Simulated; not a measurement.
# O3TiLa, ωPBEh: a self-consistent calculation at fixed positions

Program: an electronic-structure code (development build), plane waves with its own PAW datasets. The cell matches entry 4124868 of the Crystallography Open Database, at 0.991 times its volume per atom.

## Input

Lengths are in Å, energies in eV and positions fractional. Keys for the starting density, mixing and convergence are left out.

```yaml
crystal:
  lattice:
    - [3.907608, 0.0, 0.0]
    - [0.0, 3.907608, 0.0]
    - [0.0, 0.0, 3.907608]
  atoms:
    - { symbol: O, position: [0.5, 0.5, 0.0] }
    - { symbol: O, position: [0.0, 0.5, 0.5] }
    - { symbol: O, position: [0.5, 0.0, 0.5] }
    - { symbol: Ti, position: [0.5, 0.5, 0.5], spin: 1.0 }
    - { symbol: La, position: [0.0, 0.0, 0.0] }
kpoints:
  mp_grid: { grid: [3, 3, 3], shift: [0, 0, 0] }
magnetization:
  spin_polarized: true
scf:
  occupations: { method: fermi_dirac, width: 0.0673 }
hamiltonian:
  pseudopotentials: { kind: paw }
  xc: wpbeh
basis:
  ecutwfc: 420
```

## Result

The hybrid ran on the mesh above. Its free energy and density were then corrected to a 5×5×5 mesh, by adding the change that a PBE run showed between the two meshes.

- Free energy: -10461.1397 eV per cell, -2092.2279 eV per atom (its zero depends on the PAW datasets)
- Valence electrons: 41
- Spin: collinear
- Total spin moment of the cell: about 0.2 μB

Electrons near each atom are the smooth valence density's integral over a sphere (radii in Å: O 0.95, Ti 1.40, La 1.40). The spheres may overlap, only waves up to 11 Å⁻¹ are summed, and the values aren't ionic charges. The spin moments are the program's own, from other spheres that don't overlap.

| Atom | Electrons | Spin moment, μB |
|---|---|---|
| O 1 | 5.80 | 0.00 |
| O 2 | 5.80 | 0.00 |
| O 3 | 5.80 | 0.01 |
| Ti 4 | 12.21 | 0.12 |
| La 5 | 8.07 | 0.01 |

Long-wave Fourier components of the smooth valence density, as its integral over the cell times exp(-iG·r), in electrons:

| h k l | d, Å | Re | Im |
|---|---|---|---|
| 0 0 1 | 3.908 | -8.06 | 0.00 |
| 0 1 0 | 3.908 | -8.05 | 0.00 |
| 1 0 0 | 3.908 | -8.06 | 0.00 |
| 0 1 1 | 2.763 | 5.87 | 0.00 |
| 0 1 -1 | 2.763 | 5.87 | 0.00 |
| 1 0 1 | 2.763 | 5.85 | 0.00 |
| 1 0 -1 | 2.763 | 5.91 | 0.00 |
| 1 1 0 | 2.763 | 5.87 | 0.00 |
| 1 -1 0 | 2.763 | 5.87 | 0.00 |
| 1 1 1 | 2.256 | 7.29 | 0.00 |
| 1 1 -1 | 2.256 | 7.27 | 0.00 |
| 1 -1 1 | 2.256 | 7.29 | 0.00 |
| 1 -1 -1 | 2.256 | 7.27 | 0.00 |
| 0 0 2 | 1.954 | 14.7 | 0.00 |

This state isn't known to be the ground state. A hybrid can settle in a wrong state on a partly filled d or f shell, so these values are doubtful.
